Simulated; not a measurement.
# Li2P2, r2SCAN: a self-consistent calculation at fixed positions

Program: an electronic-structure code (development build), plane waves with its own PAW datasets. The cell is a known structure type with other elements put in, at an estimated volume. It was generated, and needn't be a real material.

## Input

Lengths are in Å, energies in eV and positions fractional. Keys for the starting density, mixing and convergence are left out.

```yaml
crystal:
  lattice:
    - [3.973737, 0.0, 0.0]
    - [1.986869, -4.737219, 0.0]
    - [0.0, 0.0, -3.547387]
  atoms:
    - { symbol: Li, position: [0.132, 0.736, 0.75] }
    - { symbol: Li, position: [0.868, 0.264, 0.25] }
    - { symbol: P, position: [0.422, 0.156, 0.75] }
    - { symbol: P, position: [0.578, 0.844, 0.25] }
kpoints:
  mp_grid: { grid: [5, 4, 5], shift: [0.5, 0.5, 0.0] }
magnetization:
  spin_polarized: false
scf:
  occupations: { method: gaussian, width: 0.0998 }
  lower_state_search: "off"
hamiltonian:
  pseudopotentials: { kind: paw }
  xc: r2scan
basis:
  ecutwfc: 500
```

## Result

- Free energy: -1930.5412 eV per cell, -482.6353 eV per atom (its zero depends on the PAW datasets)
- Energy extrapolated to zero smearing: -1930.5380 eV per cell
- Valence electrons: 16
- k-points at the start of the run: 30
- Spin: not polarised

Electrons near each atom are the smooth valence density's integral over a sphere (radii in Å: Li 1.40, P 1.39). The spheres may overlap, only waves up to 11 Å⁻¹ are summed, and the values aren't ionic charges.

| Atom | Electrons |
|---|---|
| Li 1 | 2.65 |
| Li 2 | 2.65 |
| P 3 | 4.57 |
| P 4 | 4.57 |

Long-wave Fourier components of the smooth valence density, as its integral over the cell times exp(-iG·r), in electrons:

| h k l | d, Å | Re | Im |
|---|---|---|---|
| 0 1 0 | 4.737 | 3.32 | 0.00 |
| 1 0 0 | 3.664 | -1.58 | 0.00 |
| 1 1 0 | 3.664 | -1.58 | 0.00 |
| 0 1 1 | 2.840 | -0.74 | 0.00 |
| 0 1 -1 | 2.840 | 0.74 | 0.00 |
| 1 0 1 | 2.549 | 3.53 | 0.00 |
| 1 0 -1 | 2.549 | -3.53 | 0.00 |
| 1 1 1 | 2.549 | -3.53 | 0.00 |
| 1 1 -1 | 2.549 | 3.53 | 0.00 |
| 1 2 0 | 2.472 | -2.85 | 0.00 |
| 1 -1 0 | 2.472 | -2.84 | 0.00 |
| 0 2 0 | 2.369 | -3.88 | 0.00 |
| 1 2 1 | 2.028 | -2.47 | 0.00 |
| 1 2 -1 | 2.028 | 2.47 | 0.00 |

This state isn't known to be the ground state.
